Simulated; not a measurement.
# Fe2C2O6, PBEsol: a self-consistent calculation at fixed positions

Program: an electronic-structure code (development build), plane waves with its own PAW datasets. The cell matches entry 9014728 of the Crystallography Open Database, at 1.022 times its volume per atom.

## Input

Lengths are in Å, energies in eV and positions fractional. Keys for the starting density, mixing and convergence are left out.

```yaml
crystal:
  lattice:
    - [2.33550224, 1.34840627, 5.02994755]
    - [-2.33550224, 1.34840627, 5.02994755]
    - [0.0, -2.69680247, 5.02994755]
  atoms:
    - { symbol: Fe, position: [0.0, 0.0, 0.0] }
    - { symbol: Fe, position: [0.5, 0.5, 0.5] }
    - { symbol: C, position: [0.25, 0.25, 0.25] }
    - { symbol: C, position: [0.75, 0.75, 0.75] }
    - { symbol: O, position: [0.528, 0.972, 0.25] }
    - { symbol: O, position: [0.25, 0.528, 0.972] }
    - { symbol: O, position: [0.972, 0.25, 0.528] }
    - { symbol: O, position: [0.472, 0.028, 0.75] }
    - { symbol: O, position: [0.75, 0.472, 0.028] }
    - { symbol: O, position: [0.028, 0.75, 0.472] }
kpoints:
  mp_grid: { grid: [5, 5, 5], shift: [0.5, 0.5, 0.5] }
magnetization:
  spin_polarized: false
scf:
  occupations: { method: fermi_dirac, width: 0.0291 }
  lower_state_search: "off"
hamiltonian:
  pseudopotentials: { kind: paw }
  xc: pbesol
basis:
  ecutwfc: 420
```

## Result

- Free energy: -12750.7825 eV per cell, -1275.0782 eV per atom (its zero depends on the PAW datasets)
- Energy extrapolated to zero smearing: -12750.7824 eV per cell
- Valence electrons: 76
- k-points at the start of the run: 19
- Spin: not polarised

Electrons near each atom are the smooth valence density's integral over a sphere (radii in Å: Fe 1.40, C 1.06, O 0.95). The spheres may overlap, only waves up to 11 Å⁻¹ are summed, and the values aren't ionic charges.

| Atom | Electrons |
|---|---|
| Fe 1 | 15.58 |
| Fe 2 | 15.58 |
| C 3 | 5.80 |
| C 4 | 5.80 |
| O 5 | 5.90 |
| O 6 | 5.90 |
| O 7 | 5.90 |
| O 8 | 5.90 |
| O 9 | 5.90 |
| O 10 | 5.90 |

Long-wave Fourier components of the smooth valence density, as its integral over the cell times exp(-iG·r), in electrons:

| h k l | d, Å | Re | Im |
|---|---|---|---|
| 0 1 1 | 3.565 | 13.7 | 0.00 |
| 1 0 1 | 3.565 | 13.7 | 0.00 |
| 1 1 0 | 3.565 | 13.7 | 0.00 |
| 1 2 1 | 2.759 | 30.7 | 0.00 |
| 2 1 1 | 2.759 | 30.7 | 0.00 |
| 1 1 2 | 2.759 | 30.7 | 0.00 |
| 2 2 2 | 2.515 | -5.97 | 0.00 |
| 1 -1 0 | 2.336 | 12.8 | 0.00 |
| 0 1 -1 | 2.336 | 12.8 | 0.00 |
| 1 0 -1 | 2.336 | 12.8 | 0.00 |
| 0 2 1 | 2.118 | 14.9 | 0.00 |
| 2 0 1 | 2.118 | -14.9 | 0.00 |
| 0 1 2 | 2.118 | -14.9 | 0.00 |
| 1 0 2 | 2.118 | 14.9 | 0.00 |

This state isn't known to be the ground state.
